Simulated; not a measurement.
# La2Pt4, PBE: a self-consistent calculation at fixed positions

Program: an electronic-structure code (development build), plane waves with its own PAW datasets. The cell matches entry 1523578 of the Crystallography Open Database, at 0.972 times its volume per atom.

## Input

Lengths are in Å, energies in eV and positions fractional. Keys for the starting density, mixing and convergence are left out.

```yaml
crystal:
  lattice:
    - [0.0, 3.853812, 3.853812]
    - [3.853812, 0.0, 3.853812]
    - [3.853812, 3.853812, 0.0]
  atoms:
    - { symbol: La, position: [0.0, 0.0, 0.0] }
    - { symbol: La, position: [0.25, 0.25, 0.25] }
    - { symbol: Pt, position: [0.625, 0.625, 0.625] }
    - { symbol: Pt, position: [0.125, 0.625, 0.625] }
    - { symbol: Pt, position: [0.625, 0.625, 0.125] }
    - { symbol: Pt, position: [0.625, 0.125, 0.625] }
kpoints:
  mp_grid: { grid: [4, 4, 4], shift: [0.0, 0.0, 0.0] }
magnetization:
  spin_polarized: false
scf:
  occupations: { method: fermi_dirac, width: 0.0101 }
  lower_state_search: "off"
hamiltonian:
  pseudopotentials: { kind: paw }
  xc: pbe
basis:
  ecutwfc: 420
```

## Result

- Free energy: -62598.4056 eV per cell, -10433.0676 eV per atom (its zero depends on the PAW datasets)
- Energy extrapolated to zero smearing: -62598.4043 eV per cell
- Valence electrons: 94
- k-points at the start of the run: 8
- Spin: not polarised

Electrons near each atom are the smooth valence density's integral over a sphere (radii in Å: La 1.40, Pt 1.40). The spheres may overlap, only waves up to 11 Å⁻¹ are summed, and the values aren't ionic charges.

| Atom | Electrons |
|---|---|
| La 1 | 8.36 |
| La 2 | 8.36 |
| Pt 3 | 17.14 |
| Pt 4 | 17.14 |
| Pt 5 | 17.14 |
| Pt 6 | 17.14 |

Long-wave Fourier components of the smooth valence density, as its integral over the cell times exp(-iG·r), in electrons:

| h k l | d, Å | Re | Im |
|---|---|---|---|
| 0 0 1 | 4.450 | -13.4 | 13.4 |
| 0 1 0 | 4.450 | -13.4 | 13.4 |
| 1 0 0 | 4.450 | -13.4 | 13.4 |
| 1 1 1 | 4.450 | -13.4 | -13.4 |
| 0 1 -1 | 2.725 | 6.52 | 0.00 |
| 1 0 -1 | 2.725 | 6.52 | 0.00 |
| 1 1 2 | 2.725 | 6.52 | 0.00 |
| 1 2 1 | 2.725 | 6.52 | 0.00 |
| 1 -1 0 | 2.725 | 6.52 | 0.00 |
| 2 1 1 | 2.725 | 6.52 | 0.00 |
| 0 1 2 | 2.324 | 13.7 | 13.7 |
| 0 2 1 | 2.324 | 13.7 | 13.7 |
| 1 0 2 | 2.324 | 13.7 | 13.7 |
| 1 1 -1 | 2.324 | 13.7 | -13.7 |

This state isn't known to be the ground state.
